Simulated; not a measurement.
# H4InYb, a composed functional: a self-consistent calculation at fixed positions

Program: an electronic-structure code (development build), plane waves with its own PAW datasets. The cell is a known structure type with other elements put in, at an estimated volume. It was generated, and needn't be a real material.

## Input

Lengths are in Å, energies in eV and positions fractional. Keys for the starting density, mixing and convergence are left out.

```yaml
crystal:
  lattice:
    - [0.0, 3.168326, 3.168326]
    - [3.168326, 0.0, 3.168326]
    - [3.168326, 3.168326, 0.0]
  atoms:
    - { symbol: H, position: [0.6254, 0.6254, 0.6254] }
    - { symbol: H, position: [0.1238, 0.6254, 0.6254] }
    - { symbol: H, position: [0.6254, 0.6254, 0.1238] }
    - { symbol: H, position: [0.6254, 0.1238, 0.6254] }
    - { symbol: In, position: [0.0, 0.0, 0.0] }
    - { symbol: Yb, position: [0.25, 0.25, 0.25] }
kpoints:
  mp_grid: { grid: [3, 3, 3], shift: [0, 0, 0] }
magnetization:
  spin_polarized: false
scf:
  occupations: { method: fermi_dirac }
hamiltonian:
  pseudopotentials: { kind: paw }
  xc:
    exchange: pbe
    correlation: pbe
    exx: { coeff: 0.457, omega: 0.307 }
basis:
  ecutwfc: 420
```

## Result

The hybrid ran on the mesh above. Its free energy and density were then corrected to a 5×5×5 mesh, by adding the change that a PBE run showed between the two meshes.

- Free energy: -19457.3740 eV per cell, -3242.8957 eV per atom (its zero depends on the PAW datasets)
- Valence electrons: 41
- k-points at the start of the run: 4
- Spin: not polarised

Electrons near each atom are the smooth valence density's integral over a sphere (radii in Å: H 0.66, In 1.40, Yb 1.40). The spheres may overlap, only waves up to 11 Å⁻¹ are summed, and the values aren't ionic charges.

| Atom | Electrons |
|---|---|
| H 1 | 0.54 |
| H 2 | 0.54 |
| H 3 | 0.54 |
| H 4 | 0.54 |
| In 5 | 11.51 |
| Yb 6 | 22.32 |

Long-wave Fourier components of the smooth valence density, as its integral over the cell times exp(-iG·r), in electrons:

| h k l | d, Å | Re | Im |
|---|---|---|---|
| 0 0 1 | 3.659 | 7.60 | -17.2 |
| 0 1 0 | 3.659 | 7.60 | -17.2 |
| 1 0 0 | 3.659 | 7.60 | -17.2 |
| 1 1 1 | 3.659 | 7.60 | 17.2 |
| 0 1 1 | 3.168 | -9.20 | 0.00 |
| 1 0 1 | 3.168 | -9.20 | 0.00 |
| 1 1 0 | 3.168 | -9.20 | 0.00 |
| 0 1 -1 | 2.240 | 19.0 | 0.00 |
| 1 0 -1 | 2.240 | 19.0 | 0.00 |
| 1 1 2 | 2.240 | 19.0 | 0.00 |
| 1 -1 0 | 2.240 | 19.0 | 0.00 |
| 1 2 1 | 2.240 | 19.0 | 0.00 |
| 2 1 1 | 2.240 | 19.0 | 0.00 |
| 0 1 2 | 1.911 | 4.96 | 12.0 |

This state isn't known to be the ground state.
